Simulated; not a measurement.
# Mg2S2, a composed functional: a self-consistent calculation at fixed positions

Program: an electronic-structure code (development build), plane waves with its own PAW datasets. The cell is strained, with displaced atoms. It was generated, and needn't be a real material.

## Input

Lengths are in Å, energies in eV and positions fractional. Keys for the starting density, mixing and convergence are left out.

```yaml
crystal:
  lattice:
    - [-2.745896, 5.236896, 2.487329]
    - [2.669788, -0.119266, 2.649754]
    - [2.637198, 2.607437, -0.086676]
  atoms:
    - { symbol: Mg, position: [0.978919, 0.975904, 0.038475] }
    - { symbol: Mg, position: [0.501513, 0.532305, 0.967528] }
    - { symbol: S, position: [0.251085, 0.704636, 0.511906] }
    - { symbol: S, position: [0.754583, 0.236502, 0.512876] }
kpoints:
  mp_grid: { grid: [3, 6, 6], shift: [0.5, 0.5, 0.5] }
magnetization:
  spin_polarized: false
scf:
  occupations: { method: gaussian, width: 0.0372 }
  lower_state_search: "off"
hamiltonian:
  pseudopotentials: { kind: paw }
  xc: { exchange: r2scan, correlation: pbesol }
basis:
  ecutwfc: 500
```

## Result

- Free energy: -5680.8172 eV per cell, -1420.2043 eV per atom (its zero depends on the PAW datasets)
- Energy extrapolated to zero smearing: -5680.8172 eV per cell
- Valence electrons: 32
- k-points at the start of the run: 54
- Spin: not polarised

Electrons near each atom are the smooth valence density's integral over a sphere (radii in Å: Mg 1.40, S 1.32). The spheres may overlap, only waves up to 11 Å⁻¹ are summed, and the values aren't ionic charges.

| Atom | Electrons |
|---|---|
| Mg 1 | 8.86 |
| Mg 2 | 8.86 |
| S 3 | 5.47 |
| S 4 | 5.52 |

Long-wave Fourier components of the smooth valence density, as its integral over the cell times exp(-iG·r), in electrons:

| h k l | d, Å | Re | Im |
|---|---|---|---|
| 1 0 0 | 6.058 | 0.03 | 1.19 |
| 0 1 0 | 3.258 | -0.55 | 2.45 |
| 1 0 1 | 3.220 | 0.02 | -2.20 |
| 0 1 1 | 3.171 | 0.59 | -0.58 |
| 1 -1 0 | 3.156 | 8.43 | 2.52 |
| 0 0 1 | 3.105 | 8.15 | 0.21 |
| 2 0 0 | 3.029 | 8.37 | 1.96 |
| 1 1 1 | 2.971 | 8.76 | -0.25 |
| 1 -1 -1 | 2.672 | 17.4 | 0.90 |
| 1 1 0 | 2.648 | 17.0 | 1.14 |
| 2 0 1 | 2.638 | 17.3 | 0.92 |
| 2 -1 0 | 2.492 | 0.36 | -0.55 |
| 1 0 -1 | 2.458 | -0.32 | 3.74 |
| 2 1 1 | 2.347 | -0.48 | 1.17 |

This state isn't known to be the ground state.
